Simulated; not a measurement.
# Gd2N2, r2SCAN: a self-consistent calculation at fixed positions

Program: an electronic-structure code (development build), plane waves with its own PAW datasets. The cell is a known structure type with other elements put in, at an estimated volume. It was generated, and needn't be a real material.

## Input

Lengths are in Å, energies in eV and positions fractional. Keys for the starting density, mixing and convergence are left out.

```yaml
crystal:
  lattice:
    - [4.97866456, 2.48933228, 2.48933228]
    - [2.48933228, 4.97866456, 2.48933228]
    - [2.48933228, 2.48933228, 4.97866456]
  atoms:
    - { symbol: Gd, position: [0.0, 0.0, 0.0], spin: 7.0 }
    - { symbol: Gd, position: [0.5, 0.5, 0.5], spin: 7.0 }
    - { symbol: "N", position: [0.25, 0.25, 0.25] }
    - { symbol: "N", position: [0.75, 0.75, 0.75] }
kpoints:
  mp_grid: { grid: [6, 6, 6], shift: [0.5, 0.5, 0.5] }
magnetization:
  spin_polarized: true
scf:
  occupations: { method: fermi_dirac }
hamiltonian:
  pseudopotentials: { kind: paw }
  xc: r2scan
basis:
  ecutwfc: 500
```

## Result

- Free energy: -19469.2111 eV per cell, -4867.3028 eV per atom (its zero depends on the PAW datasets)
- Energy extrapolated to zero smearing: -19469.2080 eV per cell
- Valence electrons: 46
- k-points at the start of the run: 28
- Spin: collinear
- Total spin moment of the cell: about 14.0 μB

Electrons near each atom are the smooth valence density's integral over a sphere (radii in Å: Gd 1.40, N 1.02). The spheres may overlap, only waves up to 11 Å⁻¹ are summed, and the values aren't ionic charges. The spin moments are the program's own, from other spheres that don't overlap.

| Atom | Electrons | Spin moment, μB |
|---|---|---|
| Gd 1 | 15.81 | 6.93 |
| Gd 2 | 15.81 | 6.93 |
| N 3 | 4.85 | -0.14 |
| N 4 | 4.85 | -0.14 |

Long-wave Fourier components of the smooth valence density, as its integral over the cell times exp(-iG·r), in electrons:

| h k l | d, Å | Re | Im |
|---|---|---|---|
| 1 0 1 | 2.874 | 13.3 | 0.00 |
| 1 1 0 | 2.874 | 13.3 | 0.00 |
| 0 1 1 | 2.874 | 13.3 | 0.00 |
| 2 2 2 | 2.874 | 13.3 | 0.00 |
| 2 1 1 | 2.489 | 23.3 | 0.00 |
| 1 1 2 | 2.489 | 23.3 | 0.00 |
| 1 2 1 | 2.489 | 23.3 | 0.00 |
| 0 1 -1 | 1.760 | 13.4 | 0.00 |
| 1 -1 0 | 1.760 | 13.4 | 0.00 |
| 2 3 3 | 1.760 | 13.4 | 0.00 |
| 3 2 3 | 1.760 | 13.4 | 0.00 |
| 3 3 2 | 1.760 | 13.4 | 0.00 |
| 1 0 -1 | 1.760 | 13.4 | 0.00 |
| 0 0 2 | 1.501 | 5.30 | 0.00 |

This state isn't known to be the ground state.
